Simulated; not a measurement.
# O2, PBE: a self-consistent calculation at fixed positions

Program: an electronic-structure code (development build), plane waves with its own PAW datasets. The system is an isolated atom, molecule or cluster in a periodic box.

## Input

Lengths are in Å, energies in eV and positions fractional. Keys for the starting density, mixing and convergence are left out.

```yaml
crystal:
  lattice:
    - [7.123441, 0.0, 0.0]
    - [0.0, 9.606847, 0.0]
    - [0.0, 0.0, 9.844953]
  atoms:
    - { symbol: O, position: [0.291409, 0.253352, 0.79105] }
    - { symbol: O, position: [0.243188, 0.145656, 0.694085] }
kpoints:
  mp_grid: { grid: [1, 1, 1], shift: [0.0, 0.0, 0.0] }
magnetization:
  spin_polarized: false
scf:
  occupations: { method: fermi_dirac }
  lower_state_search: "off"
hamiltonian:
  pseudopotentials: { kind: paw }
  xc: pbe
basis:
  ecutwfc: 420
```

## Result

- Free energy: -1127.9516 eV per cell, -563.9758 eV per atom (its zero depends on the PAW datasets)
- Energy extrapolated to zero smearing: -1127.8129 eV per cell
- Valence electrons: 12
- k-points at the start of the run: 1
- Spin: not polarised

Electrons near each atom are the smooth valence density's integral over a sphere (radii in Å: O 0.95). The spheres may overlap, only waves up to 11 Å⁻¹ are summed, and the values aren't ionic charges.

| Atom | Electrons |
|---|---|
| O 1 | 5.33 |
| O 2 | 5.33 |

Long-wave Fourier components of the smooth valence density, as its integral over the cell times exp(-iG·r), in electrons:

| h k l | d, Å | Re | Im |
|---|---|---|---|
| 0 0 1 | 9.845 | -0.52 | 11.0 |
| 0 1 0 | 9.607 | 3.40 | -10.4 |
| 1 0 0 | 7.123 | -1.20 | -11.0 |
| 0 1 1 | 6.876 | 8.35 | 3.18 |
| 0 1 -1 | 6.876 | -10.7 | -2.98 |
| 1 0 1 | 5.771 | 9.70 | -0.60 |
| 1 0 -1 | 5.771 | -10.6 | 1.65 |
| 1 1 0 | 5.722 | -9.32 | -1.97 |
| 1 -1 0 | 5.722 | 9.66 | -4.38 |
| 1 1 1 | 4.947 | 1.85 | -7.08 |
| 1 1 -1 | 4.947 | -1.65 | 10.1 |
| 1 -1 1 | 4.947 | 3.83 | 9.61 |
| 1 -1 -1 | 4.947 | -4.19 | -8.19 |
| 0 0 2 | 4.923 | -8.51 | -0.80 |

This state isn't known to be the ground state.
